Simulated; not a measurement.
# IYbBi2O4, r2SCAN: a self-consistent calculation at fixed positions

Program: an electronic-structure code (development build), plane waves with its own PAW datasets. The cell is strained, with displaced atoms. It was generated, and needn't be a real material.

## Input

Lengths are in Å, energies in eV and positions fractional. Keys for the starting density, mixing and convergence are left out.

```yaml
crystal:
  lattice:
    - [3.804651, -0.018149, -0.012196]
    - [-0.018149, 3.881507, -0.015547]
    - [-0.030051, -0.038308, 9.429609]
  atoms:
    - { symbol: I, position: [0.984437, 0.996904, 0.513837] }
    - { symbol: Yb, position: [0.0454, 0.943533, 0.018038] }
    - { symbol: Bi, position: [0.486458, 0.512309, 0.755328] }
    - { symbol: Bi, position: [0.442114, 0.443707, 0.251576] }
    - { symbol: O, position: [0.453552, 0.027711, 0.875732] }
    - { symbol: O, position: [0.960438, 0.477677, 0.838001] }
    - { symbol: O, position: [0.534556, 0.943262, 0.183425] }
    - { symbol: O, position: [0.024458, 0.546105, 0.151743] }
kpoints:
  mp_grid: { grid: [5, 5, 2], shift: [0.5, 0.0, 0.5] }
magnetization:
  spin_polarized: false
scf:
  occupations: { method: fermi_dirac }
  lower_state_search: standard
hamiltonian:
  pseudopotentials: { kind: paw }
  xc: r2scan
basis:
  ecutwfc: 500
```

## Result

- Free energy: -48431.6613 eV per cell, -6053.9577 eV per atom (its zero depends on the PAW datasets)
- Energy extrapolated to zero smearing: -48431.5257 eV per cell
- Valence electrons: 95
- k-points at the start of the run: 25
- Spin: not polarised

Electrons near each atom are the smooth valence density's integral over a sphere (radii in Å: I 1.40, Yb 1.40, Bi 1.40, O 0.95). The spheres may overlap, only waves up to 11 Å⁻¹ are summed, and the values aren't ionic charges.

| Atom | Electrons |
|---|---|
| I 1 | 15.13 |
| Yb 2 | 22.28 |
| Bi 3 | 12.96 |
| Bi 4 | 13.22 |
| O 5 | 5.76 |
| O 6 | 5.82 |
| O 7 | 5.82 |
| O 8 | 5.92 |

Long-wave Fourier components of the smooth valence density, as its integral over the cell times exp(-iG·r), in electrons:

| h k l | d, Å | Re | Im |
|---|---|---|---|
| 0 0 1 | 9.429 | 20.0 | -2.18 |
| 0 0 2 | 4.715 | 2.89 | -4.67 |
| 0 1 0 | 3.881 | 10.7 | 5.74 |
| 1 0 0 | 3.804 | 11.3 | -8.13 |
| 0 1 -1 | 3.599 | 4.41 | 9.20 |
| 0 1 1 | 3.579 | 5.90 | 4.02 |
| 1 0 -1 | 3.536 | 8.32 | -6.22 |
| 1 0 1 | 3.520 | 2.87 | -6.71 |
| 0 0 3 | 3.143 | -11.6 | 1.06 |
| 0 1 -2 | 3.009 | 35.7 | 11.1 |
| 0 1 2 | 2.985 | 45.8 | 2.14 |
| 1 0 -2 | 2.970 | 40.0 | 6.23 |
| 1 0 2 | 2.951 | 38.9 | -8.27 |
| 1 -1 0 | 2.730 | 19.8 | -7.96 |

This state isn't known to be the ground state.
